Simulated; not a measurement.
# La2Co2O6, r2SCAN +U: a self-consistent calculation at fixed positions

Program: an electronic-structure code (development build), plane waves with its own PAW datasets. The cell matches entry 4124852 of the Crystallography Open Database, at 0.970 times its volume per atom.

## Input

Lengths are in Å, energies in eV and positions fractional. Keys for the starting density, mixing and convergence are left out.

```yaml
crystal:
  lattice:
    - [3.78107188, 0.0, 3.78107188]
    - [0.0, 3.78107188, 0.0]
    - [3.78107188, 0.0, -3.78107188]
  atoms:
    - { symbol: La, position: [0.0, 0.0, 0.0] }
    - { symbol: La, position: [0.5, 0.0, 0.5] }
    - { symbol: Co, position: [0.0, 0.5, 0.5] }
    - { symbol: Co, position: [0.5, 0.5, 0.0] }
    - { symbol: O, position: [0.25, 0.5, 0.25] }
    - { symbol: O, position: [0.75, 0.5, 0.75] }
    - { symbol: O, position: [0.25, 0.5, 0.75] }
    - { symbol: O, position: [0.75, 0.5, 0.25] }
    - { symbol: O, position: [0.0, 0.0, 0.5] }
    - { symbol: O, position: [0.5, 0.0, 0.0] }
kpoints:
  mp_grid: { grid: [4, 5, 4], shift: [0.0, 0.0, 0.0] }
magnetization:
  spin_polarized: true
scf:
  occupations: { method: fermi_dirac }
hamiltonian:
  pseudopotentials: { kind: paw }
  xc: r2scan
  hubbard:
    projectors: all-electron-ortho-atomic
    sites: [{ species: Co, l: d, u: 4.94, j: 0.51 }]
basis:
  ecutwfc: 500
```

## Result

- Free energy: -26210.0533 eV per cell, -2621.0053 eV per atom (its zero depends on the PAW datasets)
- Energy extrapolated to zero smearing: -26210.0533 eV per cell
- Valence electrons: 92
- k-points at the start of the run: 42 (the crystal's symmetry wasn't imposed)
- Spin: collinear, with every site's spin moment under 0.01 μB

Electrons near each atom are the smooth valence density's integral over a sphere (radii in Å: La 1.40, Co 1.39, O 0.95). The spheres may overlap, only waves up to 11 Å⁻¹ are summed, and the values aren't ionic charges.

| Atom | Electrons |
|---|---|
| La 1 | 8.14 |
| La 2 | 8.14 |
| Co 3 | 17.99 |
| Co 4 | 17.99 |
| O 5 | 5.79 |
| O 6 | 5.79 |
| O 7 | 5.79 |
| O 8 | 5.79 |
| O 9 | 5.80 |
| O 10 | 5.80 |

Long-wave Fourier components of the smooth valence density, as its integral over the cell times exp(-iG·r), in electrons:

| h k l | d, Å | Re | Im |
|---|---|---|---|
| 0 1 0 | 3.781 | -26.3 | 0.00 |
| 1 0 1 | 3.781 | -26.3 | 0.00 |
| 1 0 -1 | 3.781 | -26.3 | 0.00 |
| 2 0 0 | 2.674 | 21.3 | 0.00 |
| 0 0 2 | 2.674 | 21.3 | 0.00 |
| 1 1 1 | 2.674 | 21.3 | 0.00 |
| 1 1 -1 | 2.674 | 21.3 | 0.00 |
| 1 -1 1 | 2.674 | 21.3 | 0.00 |
| 1 -1 -1 | 2.674 | 21.3 | 0.00 |
| 0 1 2 | 2.183 | 4.04 | 0.00 |
| 0 1 -2 | 2.183 | 4.06 | 0.00 |
| 2 1 0 | 2.183 | 4.04 | 0.00 |
| 2 -1 0 | 2.183 | 4.04 | 0.00 |
| 0 2 0 | 1.891 | 37.1 | 0.00 |

This state isn't known to be the ground state.
